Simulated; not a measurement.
# Se8Pd4Ge2, r2SCAN: a self-consistent calculation at fixed positions

Program: an electronic-structure code (development build), plane waves with its own PAW datasets. The cell is a known structure type with other elements put in, at an estimated volume. It was generated, and needn't be a real material.

## Input

Lengths are in Å, energies in eV and positions fractional. Keys for the starting density, mixing and convergence are left out.

```yaml
crystal:
  lattice:
    - [-9.55360367, 0.0, 0.0]
    - [0.0, -4.89710443, 3.44232531]
    - [0.0, 4.89710443, 3.44232531]
  atoms:
    - { symbol: Se, position: [0.4381, 0.1397, 0.5761] }
    - { symbol: Se, position: [0.5619, 0.5761, 0.1397] }
    - { symbol: Se, position: [0.0619, 0.1397, 0.5761] }
    - { symbol: Se, position: [0.9381, 0.5761, 0.1397] }
    - { symbol: Pd, position: [0.75, 0.3625, 0.7417] }
    - { symbol: Pd, position: [0.25, 0.7417, 0.3625] }
    - { symbol: Se, position: [0.75, 0.8363, 0.6957] }
    - { symbol: Se, position: [0.25, 0.6957, 0.8363] }
    - { symbol: Ge, position: [0.75, 0.7632, 0.3122] }
    - { symbol: Ge, position: [0.25, 0.3122, 0.7632] }
    - { symbol: Se, position: [0.75, 0.1121, 0.2645] }
    - { symbol: Se, position: [0.25, 0.2645, 0.1121] }
    - { symbol: Pd, position: [0.0, 0.0, 0.0] }
    - { symbol: Pd, position: [0.5, 0.0, 0.0] }
kpoints:
  mp_grid: { grid: [2, 3, 3], shift: [0.0, 0.0, 0.0] }
magnetization:
  spin_polarized: false
scf:
  occupations: { method: methfessel_paxton, width: 0.0134 }
  lower_state_search: "off"
hamiltonian:
  pseudopotentials: { kind: paw }
  xc: r2scan
basis:
  ecutwfc: 500
```

## Result

- Free energy: -80370.7098 eV per cell, -5740.7650 eV per atom (its zero depends on the PAW datasets)
- Energy extrapolated to zero smearing: -80370.7097 eV per cell
- Valence electrons: 228
- k-points at the start of the run: 8
- Spin: not polarised

Electrons near each atom are the smooth valence density's integral over a sphere (radii in Å: Se 1.40, Pd 1.40, Ge 1.40). The spheres may overlap, only waves up to 11 Å⁻¹ are summed, and the values aren't ionic charges.

| Atom | Electrons |
|---|---|
| Se 1 | 15.05 |
| Se 2 | 15.05 |
| Se 3 | 15.05 |
| Se 4 | 15.05 |
| Pd 5 | 16.88 |
| Pd 6 | 16.88 |
| Se 7 | 15.08 |
| Se 8 | 15.08 |
| Ge 9 | 13.92 |
| Ge 10 | 13.92 |
| Se 11 | 15.08 |
| Se 12 | 15.08 |
| Pd 13 | 16.90 |
| Pd 14 | 16.90 |

Long-wave Fourier components of the smooth valence density, as its integral over the cell times exp(-iG·r), in electrons:

| h k l | d, Å | Re | Im |
|---|---|---|---|
| 0 0 1 | 5.632 | 21.7 | -1.83 |
| 0 1 0 | 5.632 | 21.7 | -1.83 |
| 0 1 -1 | 4.897 | -31.3 | 0.00 |
| 1 0 1 | 4.852 | 12.3 | -3.81 |
| 1 0 -1 | 4.852 | -12.3 | -3.81 |
| 1 1 0 | 4.852 | -12.3 | 3.81 |
| 1 -1 0 | 4.852 | 12.3 | 3.81 |
| 2 0 0 | 4.777 | -38.7 | 0.00 |
| 1 1 -1 | 4.358 | -6.41 | 0.00 |
| 1 -1 1 | 4.358 | 6.41 | 0.00 |
| 2 0 1 | 3.643 | 24.3 | -11.1 |
| 2 0 -1 | 3.643 | 24.3 | 11.1 |
| 2 1 0 | 3.643 | 24.3 | -11.1 |
| 2 -1 0 | 3.643 | 24.3 | 11.1 |

This state isn't known to be the ground state.
